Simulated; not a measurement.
# F6CuGe, r2SCAN: a self-consistent calculation at fixed positions

Program: an electronic-structure code (development build), plane waves with its own PAW datasets. The cell is a known structure type with other elements put in, then strained and with its atoms displaced. It was generated, and needn't be a real material.

## Input

Lengths are in Å, energies in eV and positions fractional. Keys for the starting density, mixing and convergence are left out.

```yaml
crystal:
  lattice:
    - [2.48534, 4.394846, 0.075015]
    - [-2.491963, 4.39867, 0.1002]
    - [-2.512371, 1.558335, 4.536715]
  atoms:
    - { symbol: F, position: [0.406915, 0.547596, 0.274298] }
    - { symbol: F, position: [0.02465, 0.174979, 0.233814] }
    - { symbol: F, position: [0.796672, 0.77827, 0.253185] }
    - { symbol: F, position: [0.576597, 0.456505, 0.76463] }
    - { symbol: F, position: [0.978154, 0.838504, 0.744185] }
    - { symbol: F, position: [0.194116, 0.224577, 0.750969] }
    - { symbol: Cu, position: [0.479222, 0.005188, 0.503585] }
    - { symbol: Ge, position: [0.990349, 0.009363, 0.989799] }
kpoints:
  mp_grid: { grid: [4, 5, 4], shift: [0.0, 0.0, 0.0] }
magnetization:
  spin_polarized: false
scf:
  occupations: { method: fermi_dirac, width: 0.1398 }
  lower_state_search: "off"
hamiltonian:
  pseudopotentials: { kind: paw }
  xc: r2scan
basis:
  ecutwfc: 500
```

## Result

- Free energy: -15791.4028 eV per cell, -1973.9253 eV per atom (its zero depends on the PAW datasets)
- Energy extrapolated to zero smearing: -15791.2444 eV per cell
- Valence electrons: 75
- k-points at the start of the run: 42
- Spin: not polarised

Electrons near each atom are the smooth valence density's integral over a sphere (radii in Å: F 0.96, Cu 1.40, Ge 1.40). The spheres may overlap, only waves up to 11 Å⁻¹ are summed, and the values aren't ionic charges.

| Atom | Electrons |
|---|---|
| F 1 | 6.68 |
| F 2 | 6.68 |
| F 3 | 6.67 |
| F 4 | 6.70 |
| F 5 | 6.67 |
| F 6 | 6.70 |
| Cu 7 | 17.77 |
| Ge 8 | 13.68 |

Long-wave Fourier components of the smooth valence density, as its integral over the cell times exp(-iG·r), in electrons:

| h k l | d, Å | Re | Im |
|---|---|---|---|
| 0 0 1 | 4.492 | -5.27 | 1.11 |
| 0 1 1 | 4.160 | 0.25 | -0.13 |
| 1 0 0 | 4.135 | 0.47 | -1.97 |
| 1 1 0 | 4.129 | 0.41 | -1.52 |
| 1 1 1 | 3.750 | 23.0 | 1.47 |
| 1 0 -1 | 3.624 | 22.4 | 2.77 |
| 0 1 0 | 3.598 | 21.9 | -1.22 |
| 0 1 2 | 2.697 | 24.3 | -3.38 |
| 1 0 1 | 2.673 | 25.9 | 3.01 |
| 1 1 -1 | 2.623 | 24.1 | -0.66 |
| 1 2 1 | 2.526 | 7.00 | 0.78 |
| 2 1 0 | 2.523 | 9.55 | 2.44 |
| 1 -1 -1 | 2.489 | 8.20 | 1.87 |
| 1 1 2 | 2.340 | -9.36 | 1.87 |

This state isn't known to be the ground state.
